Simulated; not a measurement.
# NaBr6YCs2, r2SCAN: a self-consistent calculation at fixed positions

Program: an electronic-structure code (development build), plane waves with its own PAW datasets. The cell is a slab in vacuum. It was generated, and needn't be a real material.

## Input

Lengths are in Å, energies in eV and positions fractional. Keys for the starting density, mixing and convergence are left out.

```yaml
crystal:
  lattice:
    - [8.00253, 0.0, 0.0]
    - [-4.042466, -6.947478, 0.0]
    - [0.0, 0.0, 22.16656551]
  atoms:
    - { symbol: Na, position: [0.53578, 0.458951, 0.3834604] }
    - { symbol: Br, position: [0.478889, 0.92007, 0.60522602] }
    - { symbol: Br, position: [0.003324, 0.954233, 0.6165396] }
    - { symbol: Br, position: [0.86108, 0.614465, 0.45381703] }
    - { symbol: Br, position: [0.368648, 0.614193, 0.46139956] }
    - { symbol: Br, position: [0.386073, 0.130871, 0.4684525] }
    - { symbol: Br, position: [0.01213, 0.473995, 0.5962896] }
    - { symbol: "Y", position: [0.18756, 0.800778, 0.53671248] }
    - { symbol: Cs, position: [0.502164, 0.44396, 0.60574888] }
    - { symbol: Cs, position: [0.868658, 0.09893, 0.45234645] }
kpoints:
  mp_grid: { grid: [3, 3, 1], shift: [0.0, 0.5, 0.0] }
magnetization:
  spin_polarized: false
scf:
  occupations: { method: fermi_dirac, width: 0.0153 }
  lower_state_search: "off"
hamiltonian:
  pseudopotentials: { kind: paw }
  xc: r2scan
efield:
  axis: 3
  dipole_correction: true
  amplitude: -0.023
basis:
  ecutwfc: 500
```

## Result

- Free energy: -33496.0226 eV per cell, -3349.6023 eV per atom (its zero depends on the PAW datasets)
- Energy extrapolated to zero smearing: -33496.0226 eV per cell
- Valence electrons: 80
- k-points at the start of the run: 5
- Spin: not polarised

Electrons near each atom are the smooth valence density's integral over a sphere (radii in Å: Na 1.40, Br 1.40, Y 1.40, Cs 1.40). The spheres may overlap, only waves up to 11 Å⁻¹ are summed, and the values aren't ionic charges.

| Atom | Electrons |
|---|---|
| Na 1 | 8.19 |
| Br 2 | 6.18 |
| Br 3 | 6.07 |
| Br 4 | 6.13 |
| Br 5 | 6.11 |
| Br 6 | 6.15 |
| Br 7 | 6.15 |
| Y 8 | 8.83 |
| Cs 9 | 6.66 |
| Cs 10 | 6.66 |

Long-wave Fourier components of the smooth valence density, as its integral over the cell times exp(-iG·r), in electrons:

| h k l | d, Å | Re | Im |
|---|---|---|---|
| 0 0 1 | 22.167 | -68.9 | 7.37 |
| 0 0 2 | 11.083 | 41.1 | -9.30 |
| 0 0 3 | 7.389 | -10.1 | 4.31 |
| 1 -1 0 | 6.952 | 1.91 | -9.54 |
| 0 1 0 | 6.947 | -5.70 | 7.45 |
| 1 0 0 | 6.917 | -5.21 | -6.60 |
| 1 -1 1 | 6.634 | 0.20 | 2.63 |
| 1 -1 -1 | 6.634 | 0.36 | 13.7 |
| 0 1 1 | 6.630 | -0.05 | -1.56 |
| 0 1 -1 | 6.630 | 8.11 | -12.8 |
| 1 0 1 | 6.603 | 8.20 | 11.7 |
| 1 0 -1 | 6.603 | -1.29 | 1.60 |
| 1 -1 2 | 5.890 | -5.72 | 4.58 |
| 1 -1 -2 | 5.890 | -5.00 | -14.2 |

This state isn't known to be the ground state.
